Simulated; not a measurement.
# TbBi2ClO4, a composed functional: a self-consistent calculation at fixed positions

Program: an electronic-structure code (development build), plane waves with its own PAW datasets. The cell is strained, with displaced atoms. It was generated, and needn't be a real material.

## Input

Lengths are in Å, energies in eV and positions fractional. Keys for the starting density, mixing and convergence are left out.

```yaml
crystal:
  lattice:
    - [3.767194, -0.084837, -0.074393]
    - [-0.084837, 3.658678, -0.036185]
    - [-0.171651, -0.083492, 8.837266]
  atoms:
    - { symbol: Tb, position: [0.993863, 0.019486, 0.008798] }
    - { symbol: Bi, position: [0.493229, 0.498992, 0.71554] }
    - { symbol: Bi, position: [0.497556, 0.492326, 0.278523] }
    - { symbol: Cl, position: [0.018325, 0.000478, 0.499423] }
    - { symbol: O, position: [0.504635, 0.006471, 0.841623] }
    - { symbol: O, position: [0.976808, 0.50093, 0.832442] }
    - { symbol: O, position: [0.515304, 0.019689, 0.162002] }
    - { symbol: O, position: [0.987991, 0.498862, 0.160057] }
kpoints:
  mp_grid: { grid: [5, 5, 2], shift: [0.5, 0.0, 0.0] }
magnetization:
  spin_polarized: false
scf:
  occupations: { method: fermi_dirac, width: 0.0164 }
  lower_state_search: "off"
hamiltonian:
  pseudopotentials: { kind: paw }
  xc: { exchange: { b88: 0.83, pbe: 0.17 }, correlation: pbesol }
basis:
  ecutwfc: 420
```

## Result

- Free energy: -38244.6298 eV per cell, -4780.5787 eV per atom (its zero depends on the PAW datasets)
- Energy extrapolated to zero smearing: -38244.6279 eV per cell
- Valence electrons: 80
- k-points at the start of the run: 26
- Spin: not polarised

Electrons near each atom are the smooth valence density's integral over a sphere (radii in Å: Tb 1.40, Bi 1.40, Cl 1.28, O 0.95). The spheres may overlap, only waves up to 11 Å⁻¹ are summed, and the values aren't ionic charges.

| Atom | Electrons |
|---|---|
| Tb 1 | 17.05 |
| Bi 2 | 12.97 |
| Bi 3 | 13.03 |
| Cl 4 | 6.23 |
| O 5 | 5.76 |
| O 6 | 5.77 |
| O 7 | 5.83 |
| O 8 | 5.81 |

Long-wave Fourier components of the smooth valence density, as its integral over the cell times exp(-iG·r), in electrons:

| h k l | d, Å | Re | Im |
|---|---|---|---|
| 0 0 1 | 8.831 | 18.0 | -0.98 |
| 0 0 2 | 4.415 | -9.49 | -2.40 |
| 1 0 0 | 3.762 | -1.05 | 1.17 |
| 0 1 0 | 3.655 | -1.07 | -2.95 |
| 1 0 -1 | 3.512 | 11.9 | 2.52 |
| 1 0 1 | 3.412 | 12.3 | 1.45 |
| 0 1 -1 | 3.402 | 13.1 | -1.08 |
| 0 1 1 | 3.353 | 11.4 | -2.69 |
| 0 0 3 | 2.944 | -1.30 | -1.77 |
| 1 0 -2 | 2.922 | 28.5 | 0.77 |
| 0 1 -2 | 2.845 | 28.8 | -0.32 |
| 1 0 2 | 2.809 | 27.2 | -1.25 |
| 0 1 2 | 2.788 | 27.3 | -1.05 |
| 1 -1 0 | 2.684 | 10.5 | 0.34 |

This state isn't known to be the ground state.
